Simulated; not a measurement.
# Sb2I6, a composed functional: a self-consistent calculation at fixed positions

Program: an electronic-structure code (development build), plane waves with its own PAW datasets. The cell matches entry 8104286 of the Crystallography Open Database, at 1.033 times its volume per atom.

## Input

Lengths are in Å, energies in eV and positions fractional. Keys for the starting density, mixing and convergence are left out.

```yaml
crystal:
  lattice:
    - [3.780225, 6.547542, 0.0]
    - [-3.780225, 6.547542, 0.0]
    - [0.0, -4.365028, 7.041599]
  atoms:
    - { symbol: Sb, position: [0.182, 0.182, 0.546] }
    - { symbol: Sb, position: [0.818, 0.818, 0.454] }
    - { symbol: I, position: [0.422, 0.0785, 0.2415] }
    - { symbol: I, position: [0.741, 0.422, 0.2415] }
    - { symbol: I, position: [0.0785, 0.741, 0.2415] }
    - { symbol: I, position: [0.578, 0.9215, 0.7585] }
    - { symbol: I, position: [0.259, 0.578, 0.7585] }
    - { symbol: I, position: [0.9215, 0.259, 0.7585] }
kpoints:
  mp_grid: { grid: [2, 2, 2], shift: [0, 0, 0] }
magnetization:
  spin_polarized: false
scf:
  occupations: { method: fermi_dirac }
hamiltonian:
  pseudopotentials: { kind: paw }
  xc: { exchange: pbe, correlation: pbe, exx: { coeff: 0.313 } }
basis:
  ecutwfc: 420
```

## Result

The hybrid ran on the mesh above. Its free energy and density were then corrected to a 3×3×3 mesh, by adding the change that a PBE run showed between the two meshes.

- Free energy: -58085.8987 eV per cell, -7260.7373 eV per atom (its zero depends on the PAW datasets)
- Valence electrons: 132
- k-points at the start of the run: 4
- Spin: not polarised

Electrons near each atom are the smooth valence density's integral over a sphere (radii in Å: Sb 1.40, I 1.40). The spheres may overlap, only waves up to 11 Å⁻¹ are summed, and the values aren't ionic charges.

| Atom | Electrons |
|---|---|
| Sb 1 | 12.74 |
| Sb 2 | 12.74 |
| I 3 | 15.05 |
| I 4 | 15.05 |
| I 5 | 15.05 |
| I 6 | 15.05 |
| I 7 | 15.05 |
| I 8 | 15.05 |

Long-wave Fourier components of the smooth valence density, as its integral over the cell times exp(-iG·r), in electrons:

| h k l | d, Å | Re | Im |
|---|---|---|---|
| 0 0 1 | 7.042 | -20.4 | 0.00 |
| 0 1 0 | 6.254 | 8.79 | 0.00 |
| 1 1 -1 | 6.254 | 8.79 | 0.00 |
| 1 0 0 | 6.254 | 8.79 | 0.00 |
| 0 1 -1 | 5.565 | -17.7 | 0.00 |
| 1 0 -1 | 5.565 | -17.7 | 0.00 |
| 1 1 0 | 5.565 | -17.7 | 0.00 |
| 0 1 1 | 4.111 | -1.60 | 0.00 |
| 1 1 -2 | 4.111 | -1.60 | 0.00 |
| 1 0 1 | 4.111 | -1.60 | 0.00 |
| 1 2 -1 | 3.780 | -15.3 | 0.00 |
| 1 -1 0 | 3.780 | -15.3 | 0.00 |
| 2 1 -1 | 3.780 | -15.3 | 0.00 |
| 1 1 1 | 3.550 | 17.7 | 0.00 |

This state isn't known to be the ground state.
